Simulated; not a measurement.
# TeNi3F5, r2SCAN: a self-consistent calculation at fixed positions

Program: an electronic-structure code (development build), plane waves with its own PAW datasets. The cell is a crystal's, with a point defect. It was generated, and needn't be a real material.

## Input

Lengths are in Å, energies in eV and positions fractional. Keys for the starting density, mixing and convergence are left out.

```yaml
crystal:
  lattice:
    - [5.278321, -0.005195, -0.007506]
    - [-2.64366, 4.579761, -0.006442]
    - [-2.647404, 1.517741, 4.734753]
  atoms:
    - { symbol: Te, position: [0.229133, 0.853998, 0.460977] }
    - { symbol: Ni, position: [0.641639, 0.341005, 0.949699] }
    - { symbol: Ni, position: [0.366402, 0.607506, 0.092994] }
    - { symbol: F, position: [0.363225, 0.246283, 0.200457] }
    - { symbol: F, position: [0.739216, 0.945768, 0.285296] }
    - { symbol: F, position: [0.030256, 0.525649, 0.256015] }
    - { symbol: Ni, position: [0.865183, 0.160578, 0.538891] }
    - { symbol: F, position: [0.222772, 0.038403, 0.794338] }
    - { symbol: F, position: [0.98891, 0.521712, 0.73127] }
kpoints:
  mp_grid: { grid: [4, 4, 4], shift: [0.5, 0.0, 0.5] }
magnetization:
  spin_polarized: false
scf:
  occupations: { method: cold, width: 0.0509 }
  lower_state_search: "off"
hamiltonian:
  pseudopotentials: { kind: paw }
  xc: r2scan
basis:
  ecutwfc: 500
```

## Result

- Free energy: -28569.4390 eV per cell, -3174.3821 eV per atom (its zero depends on the PAW datasets)
- Energy extrapolated to zero smearing: -28569.4385 eV per cell
- Valence electrons: 105
- k-points at the start of the run: 32
- Spin: not polarised

Electrons near each atom are the smooth valence density's integral over a sphere (radii in Å: Te 1.40, Ni 1.38, F 0.96). The spheres may overlap, only waves up to 11 Å⁻¹ are summed, and the values aren't ionic charges.

| Atom | Electrons |
|---|---|
| Te 1 | 14.29 |
| Ni 2 | 17.30 |
| Ni 3 | 18.00 |
| F 4 | 6.93 |
| F 5 | 6.74 |
| F 6 | 6.80 |
| Ni 7 | 17.76 |
| F 8 | 6.73 |
| F 9 | 6.77 |

Long-wave Fourier components of the smooth valence density, as its integral over the cell times exp(-iG·r), in electrons:

| h k l | d, Å | Re | Im |
|---|---|---|---|
| 0 0 1 | 4.734 | 2.20 | -8.98 |
| 0 1 0 | 4.362 | -5.15 | -10.7 |
| 1 -1 -1 | 4.356 | -5.10 | -6.96 |
| 1 0 0 | 4.343 | 0.42 | -4.83 |
| 1 0 -1 | 3.850 | -20.6 | -12.5 |
| 1 -1 0 | 3.846 | -19.1 | 2.59 |
| 0 1 1 | 3.840 | -18.4 | 0.99 |
| 0 1 -1 | 2.812 | -36.7 | -5.94 |
| 1 -1 -2 | 2.806 | -34.3 | 8.01 |
| 1 0 1 | 2.797 | -34.3 | 4.97 |
| 1 -2 -1 | 2.644 | 35.4 | -6.59 |
| 1 1 0 | 2.639 | 29.1 | 2.14 |
| 2 -1 -1 | 2.639 | 36.4 | -17.4 |
| 1 0 -2 | 2.417 | -1.00 | 7.64 |

This state isn't known to be the ground state.
